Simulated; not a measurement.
# Sr4Sb4Au4, r2SCAN: a self-consistent calculation at fixed positions

Program: an electronic-structure code (development build), plane waves with its own PAW datasets. The cell is a known structure type with other elements put in, at an estimated volume. It was generated, and needn't be a real material.

## Input

Lengths are in Å, energies in eV and positions fractional. Keys for the starting density, mixing and convergence are left out.

```yaml
crystal:
  lattice:
    - [2.318207, 4.015258, 0.0]
    - [-4.636423, 0.0, 0.0]
    - [0.0, 0.0, 16.680416]
  atoms:
    - { symbol: Sr, position: [0.0, 0.0, 0.0] }
    - { symbol: Sr, position: [0.0, 0.0, 0.5] }
    - { symbol: Sb, position: [0.66667, 0.33334, 0.10958] }
    - { symbol: Sb, position: [0.33333, 0.66666, 0.60958] }
    - { symbol: Sb, position: [0.66667, 0.33334, 0.39042] }
    - { symbol: Sb, position: [0.33333, 0.66666, 0.89042] }
    - { symbol: Au, position: [0.66667, 0.33334, 0.65955] }
    - { symbol: Au, position: [0.33333, 0.66666, 0.15955] }
    - { symbol: Au, position: [0.66667, 0.33334, 0.84045] }
    - { symbol: Au, position: [0.33333, 0.66666, 0.34045] }
    - { symbol: Sr, position: [0.0, 0.0, 0.25] }
    - { symbol: Sr, position: [0.0, 0.0, 0.75] }
kpoints:
  mp_grid: { grid: [5, 5, 1], shift: [0.0, 0.0, 0.5] }
magnetization:
  spin_polarized: false
scf:
  occupations: { method: fermi_dirac }
  lower_state_search: "off"
hamiltonian:
  pseudopotentials: { kind: paw }
  xc: r2scan
basis:
  ecutwfc: 500
```

## Result

- Free energy: -92881.2274 eV per cell, -7740.1023 eV per atom (its zero depends on the PAW datasets)
- Energy extrapolated to zero smearing: -92881.1676 eV per cell
- Valence electrons: 176
- k-points at the start of the run: 5
- Spin: not polarised

Electrons near each atom are the smooth valence density's integral over a sphere (radii in Å: Sr 1.40, Sb 1.40, Au 1.40). The spheres may overlap, only waves up to 11 Å⁻¹ are summed, and the values aren't ionic charges.

| Atom | Electrons |
|---|---|
| Sr 1 | 8.07 |
| Sr 2 | 8.07 |
| Sb 3 | 13.24 |
| Sb 4 | 13.24 |
| Sb 5 | 13.24 |
| Sb 6 | 13.24 |
| Au 7 | 17.93 |
| Au 8 | 17.93 |
| Au 9 | 17.93 |
| Au 10 | 17.93 |
| Sr 11 | 8.12 |
| Sr 12 | 8.12 |

Long-wave Fourier components of the smooth valence density, as its integral over the cell times exp(-iG·r), in electrons:

| h k l | d, Å | Re | Im |
|---|---|---|---|
| 0 0 2 | 8.340 | -19.3 | 0.00 |
| 0 0 4 | 4.170 | -53.7 | 0.00 |
| 0 1 0 | 4.015 | -26.2 | 0.00 |
| 1 0 0 | 4.015 | -26.2 | 0.00 |
| 1 -1 0 | 4.015 | -26.2 | 0.00 |
| 0 1 1 | 3.904 | 17.7 | 0.00 |
| 0 1 -1 | 3.904 | -17.7 | 0.00 |
| 1 0 1 | 3.904 | -17.7 | 0.00 |
| 1 0 -1 | 3.904 | 17.7 | 0.00 |
| 1 -1 1 | 3.904 | 17.7 | 0.00 |
| 1 -1 -1 | 3.904 | -17.7 | 0.00 |
| 0 1 2 | 3.618 | 7.28 | 0.00 |
| 0 1 -2 | 3.618 | 7.28 | 0.00 |
| 1 -1 2 | 3.618 | 7.28 | 0.00 |

This state isn't known to be the ground state.
